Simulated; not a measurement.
# Rh3Pa, PBE +U: a self-consistent calculation at fixed positions

Program: an electronic-structure code (development build), plane waves with its own PAW datasets. The cell is strained, with displaced atoms. It was generated, and needn't be a real material.

## Input

Lengths are in Å, energies in eV and positions fractional. Keys for the starting density, mixing and convergence are left out.

```yaml
crystal:
  lattice:
    - [4.040175, 0.026057, -0.06528]
    - [0.026057, 4.091805, 0.049373]
    - [-0.06528, 0.049373, 4.078737]
  atoms:
    - { symbol: Rh, position: [0.992909, 0.515499, 0.483333] }
    - { symbol: Rh, position: [0.469466, 0.008564, 0.512431] }
    - { symbol: Rh, position: [0.487632, 0.498338, 0.00038] }
    - { symbol: Pa, position: [0.026209, 0.029086, 0.003692] }
kpoints:
  mp_grid: { grid: [5, 5, 5], shift: [0.5, 0.5, 0.0] }
magnetization:
  spin_polarized: false
scf:
  occupations: { method: cold, width: 0.0793 }
  lower_state_search: "off"
hamiltonian:
  pseudopotentials: { kind: paw }
  xc: pbe
  hubbard:
    projectors: all-electron-ortho-atomic
    sites: [{ species: Rh, l: d, u: 2.8, j: 0.59 }]
basis:
  ecutwfc: 420
```

## Result

- Free energy: -32855.0011 eV per cell, -8213.7503 eV per atom (its zero depends on the PAW datasets)
- Energy extrapolated to zero smearing: -32855.0001 eV per cell
- Valence electrons: 64
- k-points at the start of the run: 63
- Spin: not polarised

Electrons near each atom are the smooth valence density's integral over a sphere (radii in Å: Rh 1.40, Pa 1.40). The spheres may overlap, only waves up to 11 Å⁻¹ are summed, and the values aren't ionic charges.

| Atom | Electrons |
|---|---|
| Rh 1 | 16.40 |
| Rh 2 | 16.45 |
| Rh 3 | 16.44 |
| Pa 4 | 9.91 |

Eigenvalues of the Hubbard occupation matrices (for one spin):

- Rh 1 4d: 0.79 0.79 0.83 0.85 0.89
- Rh 2 4d: 0.79 0.80 0.83 0.85 0.88
- Rh 3 4d: 0.78 0.79 0.83 0.85 0.89

Long-wave Fourier components of the smooth valence density, as its integral over the cell times exp(-iG·r), in electrons:

| h k l | d, Å | Re | Im |
|---|---|---|---|
| 0 1 0 | 4.091 | -5.99 | -0.91 |
| 0 0 1 | 4.076 | -5.81 | -0.56 |
| 1 0 0 | 4.038 | -5.76 | -4.15 |
| 0 1 1 | 2.923 | -6.08 | 0.45 |
| 1 0 -1 | 2.917 | -6.45 | 1.96 |
| 1 1 0 | 2.893 | -6.26 | -1.49 |
| 1 -1 0 | 2.855 | -5.66 | -3.23 |
| 0 1 -1 | 2.853 | -6.32 | -3.14 |
| 1 0 1 | 2.824 | -6.04 | -1.94 |
| 1 -1 -1 | 2.384 | 27.7 | 3.72 |
| 1 1 -1 | 2.366 | 27.4 | 0.40 |
| 1 1 1 | 2.353 | 27.5 | 0.70 |
| 1 -1 1 | 2.296 | 26.4 | 3.85 |
| 0 2 0 | 2.045 | 22.1 | -2.53 |

This state isn't known to be the ground state.
